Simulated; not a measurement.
# ScB2, PBE: a self-consistent calculation at fixed positions

Program: an electronic-structure code (development build), plane waves with its own PAW datasets. The cell is a known structure type with other elements put in, then strained and with its atoms displaced. It was generated, and needn't be a real material.

## Input

Lengths are in Å, energies in eV and positions fractional. Keys for the starting density, mixing and convergence are left out.

```yaml
crystal:
  lattice:
    - [-1.955526, 2.175851, -0.051074]
    - [2.041938, -0.016952, 4.15306]
    - [1.979429, 2.197999, 0.021566]
  atoms:
    - { symbol: Sc, position: [0.985578, 0.016689, 0.981649] }
    - { symbol: B, position: [0.349608, 0.646769, 0.568345] }
    - { symbol: B, position: [0.605847, 0.324781, 0.348997] }
kpoints:
  mp_grid: { grid: [7, 5, 6], shift: [0.5, 0.0, 0.0] }
magnetization:
  spin_polarized: false
scf:
  occupations: { method: fermi_dirac }
  lower_state_search: "off"
hamiltonian:
  pseudopotentials: { kind: paw }
  xc: pbe
basis:
  ecutwfc: 420
```

## Result

- Free energy: -2444.7000 eV per cell, -814.9000 eV per atom (its zero depends on the PAW datasets)
- Energy extrapolated to zero smearing: -2444.6618 eV per cell
- Valence electrons: 17
- k-points at the start of the run: 106
- Spin: not polarised

Electrons near each atom are the smooth valence density's integral over a sphere (radii in Å: Sc 1.40, B 1.15). The spheres may overlap, only waves up to 11 Å⁻¹ are summed, and the values aren't ionic charges.

| Atom | Electrons |
|---|---|
| Sc 1 | 10.04 |
| B 2 | 2.47 |
| B 3 | 2.54 |

Long-wave Fourier components of the smooth valence density, as its integral over the cell times exp(-iG·r), in electrons:

| h k l | d, Å | Re | Im |
|---|---|---|---|
| 0 1 0 | 4.114 | 5.88 | -1.05 |
| 0 1 1 | 2.785 | 5.72 | -0.06 |
| 1 -1 0 | 2.773 | 5.27 | 1.13 |
| 0 0 1 | 2.754 | 4.11 | 0.18 |
| 1 0 0 | 2.711 | 4.19 | 0.30 |
| 1 0 1 | 2.187 | 5.71 | 1.46 |
| 0 2 0 | 2.057 | 3.58 | -0.95 |
| 1 -2 0 | 2.032 | 4.82 | 1.20 |
| 0 2 1 | 2.024 | 4.87 | -0.02 |
| 0 1 -1 | 1.988 | 4.60 | -0.96 |
| 1 -1 -1 | 1.966 | 4.48 | 0.19 |
| 1 1 0 | 1.960 | 4.61 | 0.11 |
| 1 -1 1 | 1.942 | 3.49 | 1.12 |
| 1 1 1 | 1.920 | 3.53 | 0.23 |

This state isn't known to be the ground state.
